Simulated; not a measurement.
# K2Sb2Mn2, PBEsol +U: a self-consistent calculation at fixed positions

Program: an electronic-structure code (development build), plane waves with its own PAW datasets. The cell is strained, with displaced atoms. It was generated, and needn't be a real material.

## Input

Lengths are in Å, energies in eV and positions fractional. Keys for the starting density, mixing and convergence are left out.

```yaml
crystal:
  lattice:
    - [4.799582, -0.01208, 0.073802]
    - [-0.01208, 4.518033, -0.03408]
    - [0.129476, -0.05979, 8.227374]
  atoms:
    - { symbol: K, position: [0.013067, 0.484936, 0.671441] }
    - { symbol: K, position: [0.517516, 0.990104, 0.337648] }
    - { symbol: Sb, position: [0.96953, 0.462998, 0.198091] }
    - { symbol: Sb, position: [0.500144, 0.991091, 0.793359] }
    - { symbol: Mn, position: [0.003603, 0.998587, 0.994261], spin: 4.5, spin_axis: [0.45559, -0.00754, 0.89016] }
    - { symbol: Mn, position: [0.506638, 0.499595, 0.998162], spin: 4.5, spin_axis: [0.43858, 0.00544, -0.89867] }
kpoints:
  mp_grid: { grid: [4, 4, 3], shift: [0.5, 0.0, 0.0] }
magnetization:
  noncollinear: true
  spin_orbit: false
scf:
  occupations: { method: fermi_dirac }
hamiltonian:
  pseudopotentials: { kind: paw }
  xc: pbesol
  hubbard:
    projectors: all-electron-ortho-atomic
    sites: [{ species: Mn, l: d, u_eff: 2.53 }]
basis:
  ecutwfc: 420
```

## Result

- Free energy: -23584.8551 eV per cell, -3930.8092 eV per atom (its zero depends on the PAW datasets)
- Energy extrapolated to zero smearing: -23584.8544 eV per cell
- Valence electrons: 78
- k-points at the start of the run: 48
- Spin: spinor wavefunctions
- Total spin moment of the cell: about (0.0, 0.0, 0.0) μB

Electrons near each atom are the smooth valence density's integral over a sphere (radii in Å: K 1.40, Sb 1.40, Mn 1.40). The spheres may overlap, only waves up to 11 Å⁻¹ are summed, and the values aren't ionic charges. The spin moments are the program's own, under a smooth weight round each atom that overlaps its neighbours', so an atom can show some of a neighbour's spin and they needn't add up to the total.

| Atom | Electrons | Spin moment (x, y, z), μB |
|---|---|---|
| K 1 | 7.86 | 0.00, 0.00, 0.00 |
| K 2 | 7.86 | 0.00, 0.00, 0.00 |
| Sb 3 | 13.24 | 0.00, 0.00, 0.01 |
| Sb 4 | 13.24 | 0.00, 0.00, -0.01 |
| Mn 5 | 13.91 | 0.04, -0.03, 4.03 |
| Mn 6 | 13.89 | -0.03, 0.03, -4.04 |

Eigenvalues of the Hubbard occupation matrices (spin and orbital together):

- Mn 5 3d: 0.05 0.08 0.09 0.10 0.13 0.99 0.99 0.99 0.99 0.99
- Mn 6 3d: 0.05 0.08 0.09 0.10 0.12 0.99 0.99 0.99 0.99 0.99

Long-wave Fourier components of the smooth valence density, as its integral over the cell times exp(-iG·r), in electrons:

| h k l | d, Å | Re | Im |
|---|---|---|---|
| 0 0 1 | 8.224 | 28.4 | 1.12 |
| 1 0 0 | 4.798 | -0.19 | 2.75 |
| 0 1 0 | 4.518 | 0.31 | -2.18 |
| 1 0 1 | 4.201 | 3.92 | -9.25 |
| 0 0 2 | 4.112 | -0.91 | 0.51 |
| 1 0 -1 | 4.089 | -2.24 | 10.7 |
| 0 1 -1 | 3.984 | 1.34 | -10.7 |
| 0 1 1 | 3.935 | -2.91 | 9.59 |
| 1 -1 0 | 3.297 | -8.30 | 2.01 |
| 1 1 0 | 3.281 | -7.55 | -4.88 |
| 1 0 2 | 3.171 | 0.37 | -20.1 |
| 1 -1 1 | 3.095 | 20.5 | -1.21 |
| 1 0 -2 | 3.075 | -0.06 | 17.3 |
| 0 1 -2 | 3.063 | 1.99 | -17.9 |

This state isn't known to be the ground state.
